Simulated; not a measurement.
# InPd, BLYP: a self-consistent calculation at fixed positions

Program: an electronic-structure code (development build), plane waves with its own PAW datasets. The cell is a known structure type with other elements put in, then strained and with its atoms displaced. It was generated, and needn't be a real material.

## Input

Lengths are in Å, energies in eV and positions fractional. Keys for the starting density, mixing and convergence are left out.

```yaml
crystal:
  lattice:
    - [3.220753, -0.014157, 0.026778]
    - [-0.014157, 3.236698, 0.014395]
    - [0.026778, 0.014395, 3.226472]
  atoms:
    - { symbol: In, position: [0.515996, 0.474602, 0.502001] }
    - { symbol: Pd, position: [0.00629, 0.979689, 0.014011] }
kpoints:
  mp_grid: { grid: [6, 6, 6], shift: [0.5, 0.0, 0.0] }
magnetization:
  spin_polarized: false
scf:
  occupations: { method: gaussian, width: 0.0396 }
  lower_state_search: "off"
hamiltonian:
  pseudopotentials: { kind: paw }
  xc: blyp
basis:
  ecutwfc: 420
```

## Result

- Free energy: -12601.8711 eV per cell, -6300.9355 eV per atom (its zero depends on the PAW datasets)
- Energy extrapolated to zero smearing: -12601.8708 eV per cell
- Valence electrons: 31
- k-points at the start of the run: 108
- Spin: not polarised

Electrons near each atom are the smooth valence density's integral over a sphere (radii in Å: In 1.40, Pd 1.40). The spheres may overlap, only waves up to 11 Å⁻¹ are summed, and the values aren't ionic charges.

| Atom | Electrons |
|---|---|
| In 1 | 11.65 |
| Pd 2 | 17.45 |

Long-wave Fourier components of the smooth valence density, as its integral over the cell times exp(-iG·r), in electrons:

| h k l | d, Å | Re | Im |
|---|---|---|---|
| 0 1 0 | 3.236 | 4.34 | 0.29 |
| 0 0 1 | 3.226 | 4.28 | -0.99 |
| 1 0 0 | 3.220 | 4.35 | 0.32 |
| 1 0 1 | 2.298 | 14.5 | -1.78 |
| 0 1 1 | 2.295 | 14.6 | 1.19 |
| 1 -1 0 | 2.293 | 14.3 | -2.95 |
| 0 1 -1 | 2.275 | 14.2 | 2.86 |
| 1 1 0 | 2.273 | 14.4 | 1.11 |
| 1 0 -1 | 2.260 | 14.3 | -0.06 |
| 1 1 1 | 1.874 | 2.38 | -0.20 |
| 1 -1 1 | 1.874 | 2.32 | -0.53 |
| 1 -1 -1 | 1.864 | 2.46 | 0.52 |
| 1 1 -1 | 1.842 | 2.21 | 0.84 |
| 0 2 0 | 1.618 | 8.04 | 2.32 |

This state isn't known to be the ground state.
